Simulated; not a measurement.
# O6Sr2LaRe, a composed functional: a self-consistent calculation at fixed positions

Program: an electronic-structure code (development build), plane waves with its own PAW datasets. The cell is a known structure type with other elements put in, at an estimated volume. It was generated, and needn't be a real material.

## Input

Lengths are in Å, energies in eV and positions fractional. Keys for the starting density, mixing and convergence are left out.

```yaml
crystal:
  lattice:
    - [0.0, 4.17556881, 4.17556881]
    - [4.17556881, 0.0, 4.17556881]
    - [4.17556881, 4.17556881, 0.0]
  atoms:
    - { symbol: O, position: [0.75, 0.25, 0.25] }
    - { symbol: O, position: [0.25, 0.75, 0.25] }
    - { symbol: O, position: [0.25, 0.75, 0.75] }
    - { symbol: O, position: [0.75, 0.25, 0.75] }
    - { symbol: O, position: [0.25, 0.25, 0.75] }
    - { symbol: O, position: [0.75, 0.75, 0.25] }
    - { symbol: Sr, position: [0.25, 0.25, 0.25] }
    - { symbol: Sr, position: [0.75, 0.75, 0.75] }
    - { symbol: La, position: [0.5, 0.5, 0.5] }
    - { symbol: Re, position: [0.0, 0.0, 0.0] }
kpoints:
  mp_grid: { grid: [4, 4, 4], shift: [0.0, 0.0, 0.0] }
magnetization:
  spin_polarized: false
scf:
  occupations: { method: fermi_dirac, width: 0.1138 }
  lower_state_search: "off"
hamiltonian:
  pseudopotentials: { kind: paw }
  xc: { exchange: r2scan, correlation: pbe }
basis:
  ecutwfc: 500
```

## Result

- Free energy: -27670.7683 eV per cell, -2767.0768 eV per atom (its zero depends on the PAW datasets)
- Energy extrapolated to zero smearing: -27670.6418 eV per cell
- Valence electrons: 82
- k-points at the start of the run: 8
- Spin: not polarised

Electrons near each atom are the smooth valence density's integral over a sphere (radii in Å: O 0.95, Sr 1.40, La 1.40, Re 1.40). The spheres may overlap, only waves up to 11 Å⁻¹ are summed, and the values aren't ionic charges.

| Atom | Electrons |
|---|---|
| O 1 | 5.76 |
| O 2 | 5.76 |
| O 3 | 5.76 |
| O 4 | 5.76 |
| O 5 | 5.76 |
| O 6 | 5.76 |
| Sr 7 | 7.92 |
| Sr 8 | 7.92 |
| La 9 | 9.26 |
| Re 10 | 13.59 |

Long-wave Fourier components of the smooth valence density, as its integral over the cell times exp(-iG·r), in electrons:

| h k l | d, Å | Re | Im |
|---|---|---|---|
| 0 0 1 | 4.822 | 4.10 | 0.00 |
| 0 1 0 | 4.822 | 4.10 | 0.00 |
| 1 0 0 | 4.822 | 4.10 | 0.00 |
| 1 1 1 | 4.822 | 4.10 | 0.00 |
| 0 1 1 | 4.176 | 15.0 | 0.00 |
| 1 0 1 | 4.176 | 15.0 | 0.00 |
| 1 1 0 | 4.176 | 15.0 | 0.00 |
| 0 1 -1 | 2.953 | 12.0 | 0.00 |
| 1 0 -1 | 2.953 | 12.0 | 0.00 |
| 1 1 2 | 2.953 | 12.0 | 0.00 |
| 1 2 1 | 2.953 | 12.0 | 0.00 |
| 1 -1 0 | 2.953 | 12.0 | 0.00 |
| 2 1 1 | 2.953 | 12.0 | 0.00 |
| 0 1 2 | 2.518 | 3.60 | 0.00 |

This state isn't known to be the ground state.
